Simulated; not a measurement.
# Se8Cu2Er4V2, PBE: a self-consistent calculation at fixed positions

Program: an electronic-structure code (development build), plane waves with its own PAW datasets. The cell is a known structure type with other elements put in, then strained and with its atoms displaced. It was generated, and needn't be a real material.

## Input

Lengths are in Å, energies in eV and positions fractional. Keys for the starting density, mixing and convergence are left out.

```yaml
crystal:
  lattice:
    - [-5.624133, -0.046362, -0.025737]
    - [2.863427, 0.157957, 11.19394]
    - [2.86504, 6.424089, 0.090038]
  atoms:
    - { symbol: Se, position: [0.77275, 0.130361, 0.062558] }
    - { symbol: Se, position: [0.401998, 0.134569, 0.476633] }
    - { symbol: Se, position: [0.093954, 0.383754, 0.462731] }
    - { symbol: Se, position: [0.299764, 0.378843, 0.02904] }
    - { symbol: Se, position: [0.264957, 0.850738, 0.985229] }
    - { symbol: Se, position: [0.627067, 0.869098, 0.566888] }
    - { symbol: Se, position: [0.846259, 0.633647, 0.504918] }
    - { symbol: Se, position: [0.711248, 0.625164, 0.964871] }
    - { symbol: Cu, position: [0.591202, 0.240327, 0.236372] }
    - { symbol: Cu, position: [0.40311, 0.743265, 0.777824] }
    - { symbol: Er, position: [0.064031, 0.115714, 0.777661] }
    - { symbol: Er, position: [0.67869, 0.375097, 0.761053] }
    - { symbol: Er, position: [0.975655, 0.88822, 0.254265] }
    - { symbol: Er, position: [0.310754, 0.612998, 0.247839] }
    - { symbol: V, position: [0.139555, 0.241993, 0.2589] }
    - { symbol: V, position: [0.871565, 0.761111, 0.764018] }
kpoints:
  mp_grid: { grid: [4, 2, 3], shift: [0.0, 0.0, 0.0] }
magnetization:
  spin_polarized: false
scf:
  occupations: { method: fermi_dirac }
  lower_state_search: "off"
hamiltonian:
  pseudopotentials: { kind: paw }
  xc: pbe
basis:
  ecutwfc: 420
```

## Result

- Free energy: -111184.8025 eV per cell, -6949.0502 eV per atom (its zero depends on the PAW datasets)
- Energy extrapolated to zero smearing: -111183.5775 eV per cell
- Valence electrons: 280
- k-points at the start of the run: 14
- Spin: not polarised

Electrons near each atom are the smooth valence density's integral over a sphere (radii in Å: Se 1.40, Cu 1.40, Er 1.40, V 1.40). The spheres may overlap, only waves up to 11 Å⁻¹ are summed, and the values aren't ionic charges.

| Atom | Electrons |
|---|---|
| Se 1 | 15.30 |
| Se 2 | 15.27 |
| Se 3 | 15.02 |
| Se 4 | 15.08 |
| Se 5 | 15.26 |
| Se 6 | 15.38 |
| Se 7 | 15.07 |
| Se 8 | 15.20 |
| Cu 9 | 18.51 |
| Cu 10 | 18.55 |
| Er 11 | 19.88 |
| Er 12 | 19.88 |
| Er 13 | 19.89 |
| Er 14 | 19.94 |
| V 15 | 12.92 |
| V 16 | 13.14 |

Long-wave Fourier components of the smooth valence density, as its integral over the cell times exp(-iG·r), in electrons:

| h k l | d, Å | Re | Im |
|---|---|---|---|
| 0 1 0 | 11.178 | -0.77 | 0.87 |
| 0 0 1 | 6.399 | 9.50 | -3.40 |
| 0 1 1 | 5.612 | -23.7 | 1.91 |
| 0 2 0 | 5.589 | -55.9 | -3.65 |
| 0 1 -1 | 5.497 | 23.7 | 1.12 |
| 1 -1 -1 | 5.066 | -3.70 | -1.55 |
| 1 0 -1 | 5.026 | 19.6 | 0.97 |
| 1 0 0 | 4.990 | -2.15 | -0.17 |
| 1 -1 0 | 4.987 | 21.3 | -0.28 |
| 1 -2 -1 | 4.289 | 12.9 | 3.93 |
| 0 2 1 | 4.260 | -14.2 | -4.93 |
| 1 1 0 | 4.222 | 10.5 | 0.13 |
| 1 1 -1 | 4.218 | -1.35 | 1.55 |
| 1 -2 0 | 4.216 | 10.6 | -5.16 |

This state isn't known to be the ground state.
